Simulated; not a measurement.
# AsClCa2, r2SCAN0: a self-consistent calculation at fixed positions

Program: an electronic-structure code (development build), plane waves with its own PAW datasets. The cell is a known structure type with other elements put in, then strained and with its atoms displaced. It was generated, and needn't be a real material.

## Input

Lengths are in Å, energies in eV and positions fractional. Keys for the starting density, mixing and convergence are left out.

```yaml
crystal:
  lattice:
    - [2.058218, 3.63297, 0.006955]
    - [-2.025811, 3.61426, -0.007676]
    - [-2.011888, 1.19781, 6.931294]
  atoms:
    - { symbol: As, position: [0.475544, 0.017822, 0.491633] }
    - { symbol: Cl, position: [0.026218, 0.998436, 0.011006] }
    - { symbol: Ca, position: [0.195411, 0.564481, 0.705835] }
    - { symbol: Ca, position: [0.735219, 0.488719, 0.303755] }
kpoints:
  mp_grid: { grid: [3, 3, 2], shift: [0, 0, 0] }
magnetization:
  spin_polarized: false
scf:
  occupations: { method: fermi_dirac, width: 0.0214 }
hamiltonian:
  pseudopotentials: { kind: paw }
  xc: r2scan0
basis:
  ecutwfc: 500
```

## Result

The hybrid ran on the mesh above. Its free energy and density were then corrected to a 5×5×3 mesh, by adding the change that an r2SCAN run showed between the two meshes.

- Free energy: -9597.5389 eV per cell, -2399.3847 eV per atom (its zero depends on the PAW datasets)
- Valence electrons: 42
- k-points at the start of the run: 10
- Spin: not polarised

Electrons near each atom are the smooth valence density's integral over a sphere (radii in Å: As 1.40, Cl 1.28, Ca 1.40). The spheres may overlap, only waves up to 11 Å⁻¹ are summed, and the values aren't ionic charges.

| Atom | Electrons |
|---|---|
| As 1 | 14.45 |
| Cl 2 | 6.24 |
| Ca 3 | 8.44 |
| Ca 4 | 8.52 |

Long-wave Fourier components of the smooth valence density, as its integral over the cell times exp(-iG·r), in electrons:

| h k l | d, Å | Re | Im |
|---|---|---|---|
| 0 0 1 | 6.939 | -13.1 | -1.03 |
| 1 1 0 | 3.570 | -5.62 | -1.10 |
| 1 0 0 | 3.524 | -5.37 | -2.10 |
| 0 1 1 | 3.490 | -6.10 | 0.25 |
| 0 0 2 | 3.469 | 5.18 | 1.19 |
| 1 1 1 | 3.422 | 3.04 | -0.15 |
| 1 0 -1 | 3.372 | 3.40 | -2.26 |
| 0 1 0 | 3.361 | 3.34 | 0.80 |
| 1 1 -1 | 2.974 | 23.7 | 0.41 |
| 1 0 1 | 2.953 | 23.1 | 3.11 |
| 0 1 2 | 2.921 | 23.3 | -2.78 |
| 1 1 2 | 2.733 | -1.41 | -2.31 |
| 0 1 -1 | 2.707 | -0.96 | 1.03 |
| 1 0 -2 | 2.703 | -1.70 | 0.77 |

This state isn't known to be the ground state.
